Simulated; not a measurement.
# Na6S8Sb2, a composed functional: a self-consistent calculation at fixed positions

Program: an electronic-structure code (development build), plane waves with its own PAW datasets. The cell is strained, with displaced atoms. It was generated, and needn't be a real material.

## Input

Lengths are in Å, energies in eV and positions fractional. Keys for the starting density, mixing and convergence are left out.

```yaml
crystal:
  lattice:
    - [7.363582, -0.108838, 0.029197]
    - [-0.108838, 6.782704, 0.118765]
    - [0.029703, 0.120825, 7.434103]
  atoms:
    - { symbol: Na, position: [0.009104, 0.50207, 0.066736] }
    - { symbol: Na, position: [0.498104, 0.047053, 0.952392] }
    - { symbol: Na, position: [0.484299, 0.007964, 0.488511] }
    - { symbol: Na, position: [0.012724, 0.523289, 0.550186] }
    - { symbol: Na, position: [0.036319, 0.051745, 0.500031] }
    - { symbol: Na, position: [0.519254, 0.473488, 0.996526] }
    - { symbol: S, position: [0.186588, 0.179938, 0.188974] }
    - { symbol: S, position: [0.134178, 0.785115, 0.820411] }
    - { symbol: S, position: [0.787514, 0.807497, 0.210474] }
    - { symbol: S, position: [0.852869, 0.228474, 0.800074] }
    - { symbol: S, position: [0.724939, 0.294295, 0.354145] }
    - { symbol: S, position: [0.687325, 0.664422, 0.703777] }
    - { symbol: S, position: [0.288834, 0.650815, 0.311362] }
    - { symbol: S, position: [0.361309, 0.303841, 0.710138] }
    - { symbol: Sb, position: [0.950051, 0.032644, 0.000114] }
    - { symbol: Sb, position: [0.514567, 0.497132, 0.504303] }
kpoints:
  mp_grid: { grid: [3, 3, 3], shift: [0.5, 0.5, 0.5] }
magnetization:
  spin_polarized: false
scf:
  occupations: { method: cold, width: 0.1924 }
  lower_state_search: "off"
hamiltonian:
  pseudopotentials: { kind: paw }
  xc: { exchange: { pbe: 0.37, rpw86: 0.63 }, correlation: vwn5 }
basis:
  ecutwfc: 420
```

## Result

- Free energy: -29607.2295 eV per cell, -1850.4518 eV per atom (its zero depends on the PAW datasets)
- Energy extrapolated to zero smearing: -29607.2295 eV per cell
- Valence electrons: 132
- k-points at the start of the run: 14
- Spin: not polarised

Electrons near each atom are the smooth valence density's integral over a sphere (radii in Å: Na 1.40, S 1.32, Sb 1.40). The spheres may overlap, only waves up to 11 Å⁻¹ are summed, and the values aren't ionic charges.

| Atom | Electrons |
|---|---|
| Na 1 | 8.30 |
| Na 2 | 8.21 |
| Na 3 | 8.23 |
| Na 4 | 8.26 |
| Na 5 | 8.24 |
| Na 6 | 8.23 |
| S 7 | 5.35 |
| S 8 | 5.28 |
| S 9 | 5.29 |
| S 10 | 5.60 |
| S 11 | 5.36 |
| S 12 | 5.44 |
| S 13 | 5.29 |
| S 14 | 5.52 |
| Sb 15 | 13.36 |
| Sb 16 | 13.39 |

Long-wave Fourier components of the smooth valence density, as the integral over the cell of the density times exp(-iG·r), in electrons:

| h k l | d, Å | Re | Im |
|---|---|---|---|
| 0 0 1 | 7.431 | -1.51 | 2.49 |
| 1 0 0 | 7.361 | 1.79 | 3.74 |
| 0 1 0 | 6.777 | -3.85 | -9.37 |
| 1 0 1 | 5.252 | 12.2 | 0.51 |
| 1 0 -1 | 5.207 | 14.6 | 7.10 |
| 0 1 1 | 5.094 | 13.9 | -2.74 |
| 1 -1 0 | 5.065 | 11.6 | -1.45 |
| 0 1 -1 | 4.925 | 11.1 | -2.23 |
| 1 1 0 | 4.910 | 12.1 | 1.37 |
| 1 -1 -1 | 4.223 | -4.21 | 3.43 |
| 1 1 1 | 4.155 | -0.88 | 7.85 |
| 1 -1 1 | 4.148 | 6.03 | 3.43 |
| 1 1 -1 | 4.041 | 0.70 | 5.72 |
| 0 0 2 | 3.715 | 37.4 | -1.83 |

This state isn't known to be the ground state.
